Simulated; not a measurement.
# S2O8Co2, PBE: a self-consistent calculation at fixed positions

Program: an electronic-structure code (development build), plane waves with its own PAW datasets. The cell matches entry 2310569 of the Crystallography Open Database, at 0.983 times its volume per atom.

## Input

Lengths are in Å, energies in eV and positions fractional. Keys for the starting density, mixing and convergence are left out.

```yaml
crystal:
  lattice:
    - [8.62169, 0.0, 0.0]
    - [0.0, 6.662667, 0.0]
    - [-0.52653, 0.0, 4.694098]
  atoms:
    - { symbol: S, position: [0.32, 0.25, 0.98] }
    - { symbol: S, position: [0.68, 0.75, 0.02] }
    - { symbol: O, position: [0.38, 0.25, 0.71] }
    - { symbol: O, position: [0.62, 0.75, 0.29] }
    - { symbol: Co, position: [0.0, 0.0, 0.0] }
    - { symbol: Co, position: [0.0, 0.5, 0.0] }
    - { symbol: O, position: [0.15, 0.25, 0.92] }
    - { symbol: O, position: [0.85, 0.75, 0.08] }
    - { symbol: O, position: [0.38, 0.07, 0.12] }
    - { symbol: O, position: [0.62, 0.57, 0.88] }
    - { symbol: O, position: [0.62, 0.93, 0.88] }
    - { symbol: O, position: [0.38, 0.43, 0.12] }
kpoints:
  mp_grid: { grid: [2, 3, 4], shift: [0.5, 0.5, 0.0] }
magnetization:
  spin_polarized: false
scf:
  occupations: { method: fermi_dirac }
  lower_state_search: "off"
hamiltonian:
  pseudopotentials: { kind: paw }
  xc: pbe
basis:
  ecutwfc: 420
```

## Result

- Free energy: -16577.3042 eV per cell, -1381.4420 eV per atom (its zero depends on the PAW datasets)
- Energy extrapolated to zero smearing: -16576.8144 eV per cell
- Valence electrons: 94
- k-points at the start of the run: 8
- Spin: not polarised

Electrons near each atom are the smooth valence density's integral over a sphere (radii in Å: S 1.32, O 0.95, Co 1.39). The spheres may overlap, only waves up to 11 Å⁻¹ are summed, and the values aren't ionic charges.

| Atom | Electrons |
|---|---|
| S 1 | 10.94 |
| S 2 | 10.94 |
| O 3 | 5.88 |
| O 4 | 5.88 |
| Co 5 | 15.84 |
| Co 6 | 15.84 |
| O 7 | 5.95 |
| O 8 | 5.95 |
| O 9 | 5.87 |
| O 10 | 5.87 |
| O 11 | 5.87 |
| O 12 | 5.87 |

Long-wave Fourier components of the smooth valence density, as the integral over the cell of the density times exp(-iG·r), in electrons:

| h k l | d, Å | Re | Im |
|---|---|---|---|
| 1 0 0 | 8.568 | 8.75 | 0.00 |
| 1 1 0 | 5.260 | -30.3 | 0.00 |
| 1 -1 0 | 5.260 | 30.3 | 0.00 |
| 0 0 1 | 4.694 | 59.1 | 0.00 |
| 1 0 -1 | 4.325 | 19.9 | 0.00 |
| 2 0 0 | 4.284 | 22.8 | 0.00 |
| 1 0 1 | 3.936 | 23.4 | 0.00 |
| 0 1 1 | 3.837 | 9.53 | 0.00 |
| 0 1 -1 | 3.837 | -9.53 | 0.00 |
| 1 1 -1 | 3.628 | -14.4 | 0.00 |
| 1 -1 -1 | 3.628 | 14.4 | 0.00 |
| 2 1 0 | 3.603 | 13.2 | 0.00 |
| 2 -1 0 | 3.603 | -13.2 | 0.00 |
| 1 1 1 | 3.389 | -14.3 | 0.00 |

This state isn't known to be the ground state. Spin polarisation was switched off, and a magnetic state may lie much lower.
